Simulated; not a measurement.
# OH2, a composed functional: a self-consistent calculation at fixed positions

Program: an electronic-structure code (development build), plane waves with its own PAW datasets. The system is an isolated atom, molecule or cluster in a periodic box.

## Input

Lengths are in Å, energies in eV and positions fractional. Keys for the starting density, mixing and convergence are left out.

```yaml
crystal:
  lattice:
    - [9.559206, 0.0, 0.0]
    - [0.0, 10.078826, 0.0]
    - [0.0, 0.0, 9.453427]
  atoms:
    - { symbol: O, position: [0.537214062, 0.458265174, 0.514661008] }
    - { symbol: H, position: [0.527985803, 0.561073294, 0.532035744] }
    - { symbol: H, position: [0.462785938, 0.438926706, 0.467964256] }
kpoints:
  mp_grid: { grid: [1, 1, 1], shift: [0.0, 0.0, 0.0] }
magnetization:
  spin_polarized: false
scf:
  occupations: { method: fermi_dirac }
  lower_state_search: "off"
hamiltonian:
  pseudopotentials: { kind: paw }
  xc:
    exchange: { pbe: { weight: 1.0, kappa: 0.564, mu: 0.1871 } }
    correlation: pbe
basis:
  ecutwfc: 420
```

## Result

- Free energy: -594.6893 eV per cell, -198.2298 eV per atom (its zero depends on the PAW datasets)
- Energy extrapolated to zero smearing: -594.6893 eV per cell
- Valence electrons: 8
- k-points at the start of the run: 1
- Spin: not polarised

Electrons near each atom are the smooth valence density's integral over a sphere (radii in Å: O 0.95, H 0.66). The spheres may overlap, only waves up to 11 Å⁻¹ are summed, and the values aren't ionic charges.

| Atom | Electrons |
|---|---|
| O 1 | 5.98 |
| H 2 | 0.85 |
| H 3 | 1.38 |

Long-wave Fourier components of the smooth valence density, as its integral over the cell times exp(-iG·r), in electrons:

| h k l | d, Å | Re | Im |
|---|---|---|---|
| 0 1 0 | 10.079 | -7.43 | -1.66 |
| 1 0 0 | 9.559 | -7.49 | 1.45 |
| 0 0 1 | 9.453 | -7.61 | 0.59 |
| 1 1 0 | 6.936 | 7.24 | 0.20 |
| 1 -1 0 | 6.936 | 6.67 | -2.90 |
| 0 1 1 | 6.895 | 7.16 | 1.03 |
| 0 1 -1 | 6.895 | 7.00 | 2.13 |
| 1 0 1 | 6.722 | 6.98 | -1.94 |
| 1 0 -1 | 6.722 | 7.28 | -0.82 |
| 1 1 1 | 5.592 | -6.84 | 0.36 |
| 1 1 -1 | 5.592 | -6.97 | -0.74 |
| 1 -1 1 | 5.592 | -6.14 | 3.25 |
| 1 -1 -1 | 5.592 | -6.56 | 2.28 |
| 0 2 0 | 5.039 | 5.92 | 2.89 |

This state isn't known to be the ground state.
